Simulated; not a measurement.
# Li4RePb3, r2SCAN: a self-consistent calculation at fixed positions

Program: an electronic-structure code (development build), plane waves with its own PAW datasets. The cell is a crystal's, with a point defect. It was generated, and needn't be a real material.

## Input

Lengths are in Å, energies in eV and positions fractional. Keys for the starting density, mixing and convergence are left out.

```yaml
crystal:
  lattice:
    - [6.894767, 3.497897, -0.028378]
    - [0.053327, 6.88914, -0.063065]
    - [0.001577, -0.031532, 3.434419]
  atoms:
    - { symbol: Li, position: [0.955507, 0.01702, 0.000473] }
    - { symbol: Li, position: [0.988879, 0.514901, 0.035319] }
    - { symbol: Li, position: [0.510198, 0.280263, 0.98728] }
    - { symbol: Li, position: [0.48609, 0.714415, 0.980892] }
    - { symbol: Re, position: [0.219182, 0.167814, 0.285081] }
    - { symbol: Pb, position: [0.290288, 0.62033, 0.476609] }
    - { symbol: Pb, position: [0.729585, 0.378987, 0.468235] }
    - { symbol: Pb, position: [0.749007, 0.843435, 0.379289] }
kpoints:
  mp_grid: { grid: [3, 3, 5], shift: [0.0, 0.0, 0.0] }
magnetization:
  spin_polarized: false
scf:
  occupations: { method: fermi_dirac }
  lower_state_search: "off"
hamiltonian:
  pseudopotentials: { kind: paw }
  xc: r2scan
basis:
  ecutwfc: 500
```

## Result

- Free energy: -47459.5487 eV per cell, -5932.4436 eV per atom (its zero depends on the PAW datasets)
- Energy extrapolated to zero smearing: -47459.4623 eV per cell
- Valence electrons: 69
- k-points at the start of the run: 23
- Spin: not polarised

Electrons near each atom are the smooth valence density's integral over a sphere (radii in Å: Li 1.40, Re 1.40, Pb 1.40). The spheres may overlap, only waves up to 11 Å⁻¹ are summed, and the values aren't ionic charges.

| Atom | Electrons |
|---|---|
| Li 1 | 2.69 |
| Li 2 | 3.00 |
| Li 3 | 2.86 |
| Li 4 | 2.95 |
| Re 5 | 13.12 |
| Pb 6 | 12.11 |
| Pb 7 | 12.16 |
| Pb 8 | 12.07 |

Long-wave Fourier components of the smooth valence density, as its integral over the cell times exp(-iG·r), in electrons:

| h k l | d, Å | Re | Im |
|---|---|---|---|
| 1 0 0 | 6.867 | -2.23 | 0.25 |
| 1 1 0 | 6.196 | 0.86 | -2.59 |
| 0 1 0 | 6.119 | -5.30 | -1.53 |
| 2 1 0 | 3.840 | -7.07 | -1.67 |
| 1 -1 0 | 3.786 | 7.71 | 3.09 |
| 1 2 0 | 3.444 | -26.1 | 0.86 |
| 0 0 1 | 3.434 | -17.1 | -18.1 |
| 2 0 0 | 3.434 | -25.2 | -0.24 |
| 2 2 0 | 3.098 | 9.81 | 0.91 |
| 1 0 1 | 3.073 | 0.17 | -5.22 |
| 1 0 -1 | 3.070 | 4.70 | -1.44 |
| 0 2 0 | 3.059 | -6.17 | -0.86 |
| 1 1 -1 | 3.024 | -2.43 | -9.65 |
| 0 1 -1 | 3.016 | 9.08 | 1.49 |

This state isn't known to be the ground state.
